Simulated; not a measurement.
# Cd2As2B7, PBE: a self-consistent calculation at fixed positions

Program: an electronic-structure code (development build), plane waves with its own PAW datasets. The cell is a known structure type with other elements put in, then strained and with its atoms displaced. It was generated, and needn't be a real material.

## Input

Lengths are in Å, energies in eV and positions fractional. Keys for the starting density, mixing and convergence are left out.

```yaml
crystal:
  lattice:
    - [3.381928, 4.442719, 0.025956]
    - [3.51276, -4.543264, -0.085304]
    - [1.023417, -0.072828, -4.833031]
  atoms:
    - { symbol: Cd, position: [0.297418, 0.702135, 0.504729] }
    - { symbol: Cd, position: [0.703346, 0.31706, 0.489354] }
    - { symbol: As, position: [0.225784, 0.218222, 0.078809] }
    - { symbol: As, position: [0.786773, 0.780647, 0.884733] }
    - { symbol: B, position: [0.992341, 0.994085, 0.000501] }
    - { symbol: B, position: [0.39693, 0.379518, 0.779519] }
    - { symbol: B, position: [0.637975, 0.607874, 0.207402] }
    - { symbol: B, position: [0.391242, 0.093807, 0.254711] }
    - { symbol: B, position: [0.921838, 0.615097, 0.715005] }
    - { symbol: B, position: [0.608579, 0.916861, 0.732197] }
    - { symbol: B, position: [0.076468, 0.388892, 0.272936] }
kpoints:
  mp_grid: { grid: [4, 4, 4], shift: [0.0, 0.5, 0.0] }
magnetization:
  spin_polarized: false
scf:
  occupations: { method: fermi_dirac }
  lower_state_search: "off"
hamiltonian:
  pseudopotentials: { kind: paw }
  xc: pbe
basis:
  ecutwfc: 420
```

## Result

- Free energy: -27280.8691 eV per cell, -2480.0790 eV per atom (its zero depends on the PAW datasets)
- Energy extrapolated to zero smearing: -27280.8020 eV per cell
- Valence electrons: 91
- k-points at the start of the run: 32
- Spin: not polarised

Electrons near each atom are the smooth valence density's integral over a sphere (radii in Å: Cd 1.40, As 1.40, B 1.15). The spheres may overlap, only waves up to 11 Å⁻¹ are summed, and the values aren't ionic charges.

| Atom | Electrons |
|---|---|
| Cd 1 | 19.13 |
| Cd 2 | 19.29 |
| As 3 | 16.25 |
| As 4 | 16.34 |
| B 5 | 3.64 |
| B 6 | 3.12 |
| B 7 | 2.95 |
| B 8 | 3.45 |
| B 9 | 3.29 |
| B 10 | 3.30 |
| B 11 | 2.89 |

Long-wave Fourier components of the smooth valence density, as its integral over the cell times exp(-iG·r), in electrons:

| h k l | d, Å | Re | Im |
|---|---|---|---|
| 0 1 0 | 5.448 | -7.95 | 0.64 |
| 1 0 0 | 5.327 | -5.71 | 0.32 |
| 0 0 1 | 4.823 | -11.1 | 1.75 |
| 1 -1 0 | 4.491 | 1.77 | -3.24 |
| 0 1 1 | 4.006 | -0.17 | -1.41 |
| 1 0 1 | 3.890 | 0.38 | -0.74 |
| 1 1 0 | 3.366 | 4.48 | -0.82 |
| 1 -1 -1 | 3.327 | 43.7 | -1.95 |
| 1 0 -1 | 3.327 | 24.3 | -2.20 |
| 0 1 -1 | 3.314 | 29.7 | -2.74 |
| 1 -1 1 | 3.248 | 41.0 | 2.81 |
| 1 1 1 | 3.090 | -48.8 | -0.20 |
| 1 -2 0 | 2.759 | 24.3 | 2.70 |
| 0 2 0 | 2.724 | -33.3 | 2.14 |

This state isn't known to be the ground state.
